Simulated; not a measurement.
# Ca2O4H4, a composed functional: a self-consistent calculation at fixed positions

Program: an electronic-structure code (development build), plane waves with its own PAW datasets. The cell is a known structure type with other elements put in, at an estimated volume, with no exact symmetry. It was generated, and needn't be a real material.

## Input

Lengths are in Å, energies in eV and positions fractional. Keys for the starting density, mixing and convergence are left out.

```yaml
crystal:
  lattice:
    - [-0.12029471, 6.18933143, -0.10281317]
    - [-3.49646135, 0.0694466, 0.03344043]
    - [-0.04568834, -0.0810996, 4.97726971]
  atoms:
    - { symbol: Ca, position: [0.000434, 0.999388, 0.000881] }
    - { symbol: Ca, position: [0.500884, 0.502055, 0.002037] }
    - { symbol: O, position: [0.336461, 0.996396, 0.75012] }
    - { symbol: O, position: [0.833873, 0.503695, 0.745632] }
    - { symbol: O, position: [0.16568, 0.49901, 0.252837] }
    - { symbol: O, position: [0.66601, 0.002601, 0.2545] }
    - { symbol: H, position: [0.334656, 0.003991, 0.547967] }
    - { symbol: H, position: [0.835523, 0.498904, 0.552827] }
    - { symbol: H, position: [0.168633, 0.497552, 0.451789] }
    - { symbol: H, position: [0.664192, 0.003487, 0.452538] }
kpoints:
  mp_grid: { grid: [3, 5, 4], shift: [0.0, 0.0, 0.5] }
magnetization:
  spin_polarized: false
scf:
  occupations: { method: gaussian, width: 0.0108 }
  lower_state_search: "off"
hamiltonian:
  pseudopotentials: { kind: paw }
  xc: { exchange: r2scan, correlation: pbe }
basis:
  ecutwfc: 500
```

## Result

- Free energy: -5991.3247 eV per cell, -599.1325 eV per atom (its zero depends on the PAW datasets)
- Energy extrapolated to zero smearing: -5991.3247 eV per cell
- Valence electrons: 48
- k-points at the start of the run: 30
- Spin: not polarised

Electrons near each atom are the smooth valence density's integral over a sphere (radii in Å: Ca 1.40, O 0.95, H 0.66). The spheres may overlap, only waves up to 11 Å⁻¹ are summed, and the values aren't ionic charges.

| Atom | Electrons |
|---|---|
| Ca 1 | 8.51 |
| Ca 2 | 8.52 |
| O 3 | 5.85 |
| O 4 | 5.89 |
| O 5 | 5.87 |
| O 6 | 5.87 |
| H 7 | 0.96 |
| H 8 | 1.07 |
| H 9 | 1.00 |
| H 10 | 1.01 |

Long-wave Fourier components of the smooth valence density, as its integral over the cell times exp(-iG·r), in electrons:

| h k l | d, Å | Re | Im |
|---|---|---|---|
| 1 0 0 | 6.183 | -0.09 | 0.07 |
| 0 0 1 | 4.974 | 12.1 | -0.12 |
| 1 0 -1 | 3.941 | 0.03 | -0.13 |
| 1 0 1 | 3.814 | -0.10 | -0.17 |
| 0 1 0 | 3.494 | -0.01 | 0.18 |
| 1 1 0 | 3.095 | 1.06 | -0.04 |
| 2 0 0 | 3.092 | 1.48 | -0.03 |
| 1 -1 0 | 2.991 | 0.93 | 0.01 |
| 0 1 1 | 2.886 | -0.23 | 0.14 |
| 0 1 -1 | 2.833 | 0.38 | 0.09 |
| 2 0 -1 | 2.666 | 26.5 | -0.02 |
| 1 1 1 | 2.629 | 26.0 | -0.36 |
| 1 1 -1 | 2.627 | -3.83 | 0.02 |
| 1 -1 -1 | 2.602 | -3.74 | 0.04 |

This state isn't known to be the ground state.
